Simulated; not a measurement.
# Rb2KF6V, r2SCAN: a self-consistent calculation at fixed positions

Program: an electronic-structure code (development build), plane waves with its own PAW datasets. The cell is a slab in vacuum. It was generated, and needn't be a real material.

## Input

Lengths are in Å, energies in eV and positions fractional. Keys for the starting density, mixing and convergence are left out.

```yaml
crystal:
  lattice:
    - [6.199285, 0.0, 0.0]
    - [0.262554, 6.261954, 0.0]
    - [0.0, 0.0, 19.47856908]
  atoms:
    - { symbol: Rb, position: [0.90751, 0.621034, 0.5629055] }
    - { symbol: Rb, position: [0.401301, 0.12626, 0.54581088] }
    - { symbol: K, position: [0.38833, 0.623184, 0.44351066] }
    - { symbol: F, position: [0.126531, 0.358453, 0.44304484] }
    - { symbol: F, position: [0.67847, 0.292177, 0.43637702] }
    - { symbol: F, position: [0.667951, 0.889862, 0.44877526] }
    - { symbol: F, position: [0.102883, 0.889534, 0.44555348] }
    - { symbol: F, position: [0.890747, 0.104989, 0.53963267] }
    - { symbol: F, position: [0.409194, 0.642834, 0.56362298] }
    - { symbol: V, position: [0.919277, 0.134803, 0.44380342] }
kpoints:
  mp_grid: { grid: [3, 3, 1], shift: [0.5, 0.5, 0.0] }
magnetization:
  spin_polarized: true
scf:
  occupations: { method: fermi_dirac, width: 0.0301 }
hamiltonian:
  pseudopotentials: { kind: paw }
  xc: r2scan
efield:
  axis: 3
  dipole_correction: true
basis:
  ecutwfc: 500
```

## Result

- Free energy: -15885.4600 eV per cell, -1588.5460 eV per atom (its zero depends on the PAW datasets)
- Energy extrapolated to zero smearing: -15885.4600 eV per cell
- Valence electrons: 82
- k-points at the start of the run: 5
- Spin: collinear
- Total spin moment of the cell: about 2.0 μB

Electrons near each atom are the smooth valence density's integral over a sphere (radii in Å: Rb 1.40, K 1.40, F 0.96, V 1.40). The spheres may overlap, only waves up to 11 Å⁻¹ are summed, and the values aren't ionic charges. The spin moments are the program's own, from other spheres that don't overlap.

| Atom | Electrons | Spin moment, μB |
|---|---|---|
| Rb 1 | 7.43 | 0.00 |
| Rb 2 | 7.44 | 0.00 |
| K 3 | 7.96 | 0.00 |
| F 4 | 6.74 | 0.00 |
| F 5 | 6.78 | 0.01 |
| F 6 | 6.71 | -0.01 |
| F 7 | 6.76 | 0.01 |
| F 8 | 6.74 | 0.03 |
| F 9 | 6.69 | 0.00 |
| V 10 | 13.04 | 1.40 |

Long-wave Fourier components of the smooth valence density, as its integral over the cell times exp(-iG·r), in electrons:

| h k l | d, Å | Re | Im |
|---|---|---|---|
| 0 0 1 | 19.479 | -76.2 | -6.97 |
| 0 0 2 | 9.739 | 60.3 | 12.9 |
| 0 0 3 | 6.493 | -37.5 | -16.9 |
| 0 1 0 | 6.262 | 7.32 | -4.98 |
| 1 0 0 | 6.194 | 7.28 | 3.98 |
| 0 1 1 | 5.962 | -11.5 | 2.06 |
| 0 1 -1 | 5.962 | -3.29 | 7.70 |
| 1 0 1 | 5.903 | -5.44 | -6.69 |
| 1 0 -1 | 5.903 | -8.37 | -0.80 |
| 0 1 2 | 5.267 | 14.6 | 0.43 |
| 0 1 -2 | 5.267 | 0.32 | -9.54 |
| 1 0 2 | 5.226 | 3.19 | 8.53 |
| 1 0 -2 | 5.226 | 8.49 | -2.36 |
| 0 0 4 | 4.870 | 12.5 | 18.4 |

This state isn't known to be the ground state.
